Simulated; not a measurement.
# Lu2Rh4, r2SCAN: a self-consistent calculation at fixed positions

Program: an electronic-structure code (development build), plane waves with its own PAW datasets. The cell is strained, with displaced atoms. It was generated, and needn't be a real material.

## Input

Lengths are in Å, energies in eV and positions fractional. Keys for the starting density, mixing and convergence are left out.

```yaml
crystal:
  lattice:
    - [-0.010814, 3.754974, 3.708288]
    - [3.640042, 0.021247, 3.676227]
    - [3.74649, 3.829361, -0.085201]
  atoms:
    - { symbol: Lu, position: [0.973233, 0.034894, 0.971499] }
    - { symbol: Lu, position: [0.222718, 0.31301, 0.147777] }
    - { symbol: Rh, position: [0.579694, 0.66515, 0.602454] }
    - { symbol: Rh, position: [0.040362, 0.684738, 0.621267] }
    - { symbol: Rh, position: [0.583734, 0.612587, 0.11411] }
    - { symbol: Rh, position: [0.649641, 0.140949, 0.564716] }
kpoints:
  mp_grid: { grid: [4, 4, 4], shift: [0.5, 0.5, 0.5] }
magnetization:
  spin_polarized: false
scf:
  occupations: { method: fermi_dirac }
  lower_state_search: "off"
hamiltonian:
  pseudopotentials: { kind: paw }
  xc: r2scan
basis:
  ecutwfc: 500
```

## Result

- Free energy: -55151.8000 eV per cell, -9191.9667 eV per atom (its zero depends on the PAW datasets)
- Energy extrapolated to zero smearing: -55151.7296 eV per cell
- Valence electrons: 118
- k-points at the start of the run: 32
- Spin: not polarised

Electrons near each atom are the smooth valence density's integral over a sphere (radii in Å: Lu 1.40, Rh 1.40). The spheres may overlap, only waves up to 11 Å⁻¹ are summed, and the values aren't ionic charges.

| Atom | Electrons |
|---|---|
| Lu 1 | 22.95 |
| Lu 2 | 22.95 |
| Rh 3 | 16.45 |
| Rh 4 | 16.64 |
| Rh 5 | 16.46 |
| Rh 6 | 16.65 |

Long-wave Fourier components of the smooth valence density, as the integral over the cell of the density times exp(-iG·r), in electrons:

| h k l | d, Å | Re | Im |
|---|---|---|---|
| 0 0 1 | 4.419 | 9.51 | 1.28 |
| 1 0 0 | 4.304 | 5.11 | 4.08 |
| 1 1 1 | 4.286 | -1.27 | -1.98 |
| 0 1 0 | 4.253 | -1.97 | -0.92 |
| 1 0 1 | 3.780 | 2.23 | -8.56 |
| 1 1 0 | 3.733 | 6.25 | 3.41 |
| 0 1 1 | 3.696 | -10.4 | -5.20 |
| 1 1 2 | 2.677 | 23.0 | 17.9 |
| 0 1 -1 | 2.674 | 22.3 | -23.0 |
| 1 0 -1 | 2.669 | 30.1 | -17.5 |
| 2 1 1 | 2.639 | 29.4 | 8.49 |
| 1 -1 0 | 2.610 | 29.8 | 14.0 |
| 1 2 1 | 2.587 | 29.8 | 1.94 |
| 1 0 2 | 2.304 | 2.86 | 24.4 |

This state isn't known to be the ground state.
